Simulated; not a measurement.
# Sr2Au2Bi2, a composed functional: a self-consistent calculation at fixed positions

Program: an electronic-structure code (development build), plane waves with its own PAW datasets. The cell is strained, with displaced atoms. It was generated, and needn't be a real material.

## Input

Lengths are in Å, energies in eV and positions fractional. Keys for the starting density, mixing and convergence are left out.

```yaml
crystal:
  lattice:
    - [2.43717, 4.173031, -0.062811]
    - [-2.433547, 4.170939, -0.09938]
    - [0.066175, -0.169453, 8.659672]
  atoms:
    - { symbol: Sr, position: [0.308626, 0.356806, 0.241291] }
    - { symbol: Sr, position: [0.620242, 0.657466, 0.76618] }
    - { symbol: Au, position: [0.926722, 0.080909, 0.986182] }
    - { symbol: Au, position: [0.030215, 0.070178, 0.507229] }
    - { symbol: Bi, position: [0.282654, 0.319946, 0.787065] }
    - { symbol: Bi, position: [0.603644, 0.720543, 0.238744] }
kpoints:
  mp_grid: { grid: [4, 4, 2], shift: [0.5, 0.5, 0.0] }
magnetization:
  spin_polarized: false
scf:
  occupations: { method: fermi_dirac }
  lower_state_search: "off"
hamiltonian:
  pseudopotentials: { kind: paw }
  xc: { exchange: rpw86, correlation: pbe }
basis:
  ecutwfc: 420
```

## Result

- Free energy: -58584.4299 eV per cell, -9764.0716 eV per atom (its zero depends on the PAW datasets)
- Energy extrapolated to zero smearing: -58584.3868 eV per cell
- Valence electrons: 88
- k-points at the start of the run: 16
- Spin: not polarised

Electrons near each atom are the smooth valence density's integral over a sphere (radii in Å: Sr 1.40, Au 1.40, Bi 1.40). The spheres may overlap, only waves up to 11 Å⁻¹ are summed, and the values aren't ionic charges.

| Atom | Electrons |
|---|---|
| Sr 1 | 8.29 |
| Sr 2 | 8.29 |
| Au 3 | 17.72 |
| Au 4 | 17.69 |
| Bi 5 | 13.06 |
| Bi 6 | 13.05 |

Long-wave Fourier components of the smooth valence density, as the integral over the cell of the density times exp(-iG·r), in electrons:

| h k l | d, Å | Re | Im |
|---|---|---|---|
| 0 0 1 | 8.654 | 5.48 | 1.98 |
| 0 0 2 | 4.327 | -3.71 | 5.15 |
| 1 0 0 | 4.208 | 10.2 | -1.71 |
| 0 1 0 | 4.203 | 12.4 | -12.3 |
| 1 1 0 | 4.170 | 9.12 | -13.2 |
| 0 1 -1 | 3.830 | -11.8 | -1.72 |
| 1 1 -1 | 3.815 | 3.54 | 7.56 |
| 1 0 -1 | 3.794 | -8.25 | 1.70 |
| 1 0 1 | 3.775 | 2.60 | 12.5 |
| 0 1 1 | 3.733 | 7.50 | -2.11 |
| 1 1 1 | 3.700 | -3.02 | 8.30 |
| 0 1 -2 | 3.066 | 27.3 | -11.6 |
| 1 1 -2 | 3.063 | 36.2 | -3.19 |
| 1 0 -2 | 3.027 | 32.8 | 5.86 |

This state isn't known to be the ground state.
